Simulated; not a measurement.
# O3Ni2As2, PBE with spin-orbit coupling: a self-consistent calculation at fixed positions

Program: an electronic-structure code (development build), plane waves with its own PAW datasets. The cell is a known structure type with other elements put in, then strained and with its atoms displaced. It was generated, and needn't be a real material.

## Input

Lengths are in Å, energies in eV and positions fractional. Keys for the starting density, mixing and convergence are left out.

```yaml
crystal:
  lattice:
    - [2.422809, 4.161132, -0.008144]
    - [-2.519374, 4.216884, 0.048496]
    - [-0.014658, -2.773401, 3.909062]
  atoms:
    - { symbol: O, position: [0.019198, 0.007492, 0.534009] }
    - { symbol: O, position: [0.489843, 0.974239, 0.489982] }
    - { symbol: O, position: [0.986764, 0.50079, 0.517602] }
    - { symbol: Ni, position: [0.231111, 0.228573, 0.690991], spin: 2, spin_axis: [-0.00306, -0.57864, 0.81558] }
    - { symbol: Ni, position: [0.770675, 0.759537, 0.294275], spin: 2, spin_axis: [-0.00306, -0.57864, 0.81558] }
    - { symbol: As, position: [0.000213, 0.997892, 0.999471] }
    - { symbol: As, position: [0.502756, 0.476556, 0.49832] }
kpoints:
  mp_grid: { grid: [5, 5, 5], shift: [0.5, 0.5, 0.5] }
magnetization:
  noncollinear: true
  spin_orbit: true
scf:
  occupations: { method: fermi_dirac }
hamiltonian:
  pseudopotentials: { kind: paw_fr }
  xc: pbe
basis:
  ecutwfc: 420
```

## Result

- Free energy: -23080.8656 eV per cell, -3297.2665 eV per atom (its zero depends on the PAW datasets)
- Energy extrapolated to zero smearing: -23080.7701 eV per cell
- Valence electrons: 84
- k-points at the start of the run: 125
- Spin: spinor wavefunctions, with every site's spin moment under 0.01 μB

Electrons near each atom are the smooth valence density's integral over a sphere (radii in Å: O 0.95, Ni 1.38, As 1.40). The spheres may overlap, only waves up to 11 Å⁻¹ are summed, and the values aren't ionic charges.

| Atom | Electrons |
|---|---|
| O 1 | 6.07 |
| O 2 | 5.97 |
| O 3 | 6.02 |
| Ni 4 | 21.21 |
| Ni 5 | 19.76 |
| As 6 | 13.72 |
| As 7 | 13.70 |

Long-wave Fourier components of the smooth valence density, as its integral over the cell times exp(-iG·r), in electrons:

| h k l | d, Å | Re | Im |
|---|---|---|---|
| 0 1 0 | 4.070 | 8.00 | -0.82 |
| 1 0 0 | 3.948 | 8.63 | -0.30 |
| 1 1 -1 | 3.934 | 7.95 | 0.15 |
| 0 0 1 | 3.922 | -24.3 | 0.71 |
| 1 0 -1 | 3.450 | -11.1 | -0.22 |
| 0 1 -1 | 3.430 | -11.1 | 1.06 |
| 1 1 0 | 3.427 | -11.1 | -1.56 |
| 1 -1 0 | 2.470 | 37.7 | -2.84 |
| 0 1 1 | 2.456 | 35.5 | 2.99 |
| 1 2 -1 | 2.455 | 37.2 | 3.56 |
| 2 1 -1 | 2.408 | 37.1 | 0.91 |
| 1 1 -2 | 2.396 | 34.8 | -0.87 |
| 1 0 1 | 2.395 | 34.7 | 2.61 |
| 1 -1 -1 | 2.112 | -3.17 | 1.41 |

This state isn't known to be the ground state.
